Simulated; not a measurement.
# RbHgH3, PBE: a self-consistent calculation at fixed positions

Program: an electronic-structure code (development build), plane waves with its own PAW datasets. The cell is a known structure type with other elements put in, at an estimated volume. It was generated, and needn't be a real material.

## Input

Lengths are in Å, energies in eV and positions fractional. Keys for the starting density, mixing and convergence are left out.

```yaml
crystal:
  lattice:
    - [4.224849, 0.0, 0.0]
    - [0.0, 4.224849, 0.0]
    - [0.0, 0.0, 4.224849]
  atoms:
    - { symbol: Rb, position: [0.0, 0.0, 0.0] }
    - { symbol: Hg, position: [0.5, 0.5, 0.5] }
    - { symbol: H, position: [0.0, 0.5, 0.5] }
    - { symbol: H, position: [0.5, 0.0, 0.5] }
    - { symbol: H, position: [0.5, 0.5, 0.0] }
kpoints:
  mp_grid: { grid: [4, 4, 4], shift: [0.0, 0.0, 0.0] }
magnetization:
  spin_polarized: false
scf:
  occupations: { method: fermi_dirac }
  lower_state_search: "off"
hamiltonian:
  pseudopotentials: { kind: paw }
  xc: pbe
basis:
  ecutwfc: 420
```

## Result

- Free energy: -17127.9254 eV per cell, -3425.5851 eV per atom (its zero depends on the PAW datasets)
- Energy extrapolated to zero smearing: -17127.9112 eV per cell
- Valence electrons: 32
- k-points at the start of the run: 10
- Spin: not polarised

Electrons near each atom are the smooth valence density's integral over a sphere (radii in Å: Rb 1.40, Hg 1.40, H 0.66). The spheres may overlap, only waves up to 11 Å⁻¹ are summed, and the values aren't ionic charges.

| Atom | Electrons |
|---|---|
| Rb 1 | 7.48 |
| Hg 2 | 18.58 |
| H 3 | 0.59 |
| H 4 | 0.59 |
| H 5 | 0.59 |

Long-wave Fourier components of the smooth valence density, as its integral over the cell times exp(-iG·r), in electrons:

| h k l | d, Å | Re | Im |
|---|---|---|---|
| 0 0 1 | 4.225 | -10.6 | 0.00 |
| 0 1 0 | 4.225 | -10.6 | 0.00 |
| 1 0 0 | 4.225 | -10.6 | 0.00 |
| 0 1 1 | 2.987 | 15.8 | 0.00 |
| 0 1 -1 | 2.987 | 15.8 | 0.00 |
| 1 0 1 | 2.987 | 15.8 | 0.00 |
| 1 0 -1 | 2.987 | 15.8 | 0.00 |
| 1 1 0 | 2.987 | 15.8 | 0.00 |
| 1 -1 0 | 2.987 | 15.8 | 0.00 |
| 1 1 1 | 2.439 | -5.42 | 0.00 |
| 1 1 -1 | 2.439 | -5.42 | 0.00 |
| 1 -1 1 | 2.439 | -5.42 | 0.00 |
| 1 -1 -1 | 2.439 | -5.42 | 0.00 |
| 0 0 2 | 2.112 | 12.0 | 0.00 |

This state isn't known to be the ground state.
